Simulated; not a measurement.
# Rh4Y4Si4, LDA with spin-orbit coupling: a self-consistent calculation at fixed positions

Program: an electronic-structure code (development build), plane waves with its own PAW datasets. The cell is a known structure type with other elements put in, at an estimated volume. It was generated, and needn't be a real material.

## Input

Lengths are in Å, energies in eV and positions fractional. Keys for the starting density, mixing and convergence are left out.

```yaml
crystal:
  lattice:
    - [6.843055, 0.0, 0.0]
    - [0.0, 4.240219, 0.0]
    - [0.0, 0.0, 7.532372]
  atoms:
    - { symbol: Rh, position: [0.165, 0.25, 0.564] }
    - { symbol: Rh, position: [0.335, 0.75, 0.064] }
    - { symbol: Rh, position: [0.665, 0.25, 0.936] }
    - { symbol: Rh, position: [0.835, 0.75, 0.436] }
    - { symbol: "Y", position: [0.506, 0.25, 0.308] }
    - { symbol: "Y", position: [0.994, 0.75, 0.808] }
    - { symbol: "Y", position: [0.006, 0.25, 0.192] }
    - { symbol: "Y", position: [0.494, 0.75, 0.692] }
    - { symbol: Si, position: [0.789, 0.25, 0.601] }
    - { symbol: Si, position: [0.711, 0.75, 0.101] }
    - { symbol: Si, position: [0.289, 0.25, 0.899] }
    - { symbol: Si, position: [0.211, 0.75, 0.399] }
kpoints:
  mp_grid: { grid: [3, 4, 3], shift: [0.5, 0.5, 0.5] }
magnetization:
  noncollinear: true
  spin_orbit: true
scf:
  occupations: { method: fermi_dirac }
hamiltonian:
  pseudopotentials: { kind: paw_fr }
  xc: lda
basis:
  ecutwfc: 420
```

## Result

- Free energy: -42554.1363 eV per cell, -3546.1780 eV per atom (its zero depends on the PAW datasets)
- Energy extrapolated to zero smearing: -42554.0299 eV per cell
- Valence electrons: 128
- k-points at the start of the run: 8
- Spin: spinor wavefunctions, with every site's spin moment under 0.01 μB

Electrons near each atom are the smooth valence density's integral over a sphere (radii in Å: Rh 1.40, Y 1.40, Si 1.40). The spheres may overlap, only waves up to 11 Å⁻¹ are summed, and the values aren't ionic charges.

| Atom | Electrons |
|---|---|
| Rh 1 | 16.38 |
| Rh 2 | 16.38 |
| Rh 3 | 16.38 |
| Rh 4 | 16.38 |
| Y 5 | 8.98 |
| Y 6 | 8.98 |
| Y 7 | 8.98 |
| Y 8 | 8.98 |
| Si 9 | 3.54 |
| Si 10 | 3.54 |
| Si 11 | 3.54 |
| Si 12 | 3.54 |

Long-wave Fourier components of the smooth valence density, as its integral over the cell times exp(-iG·r), in electrons:

| h k l | d, Å | Re | Im |
|---|---|---|---|
| 1 0 1 | 5.065 | -17.3 | 0.00 |
| 1 0 -1 | 5.065 | -17.3 | 0.00 |
| 0 0 2 | 3.766 | 17.3 | 0.00 |
| 0 1 1 | 3.695 | -0.67 | 0.00 |
| 0 1 -1 | 3.695 | 0.67 | 0.00 |
| 2 0 0 | 3.421 | -4.15 | 0.00 |
| 1 0 2 | 3.300 | -24.1 | 0.00 |
| 1 0 -2 | 3.300 | 24.1 | 0.00 |
| 1 1 1 | 3.251 | 31.8 | 0.00 |
| 1 1 -1 | 3.251 | 31.8 | 0.00 |
| 1 -1 1 | 3.251 | -31.8 | 0.00 |
| 1 -1 -1 | 3.251 | -31.8 | 0.00 |
| 2 0 1 | 3.115 | 12.2 | 0.00 |
| 2 0 -1 | 3.115 | -12.2 | 0.00 |

This state isn't known to be the ground state.
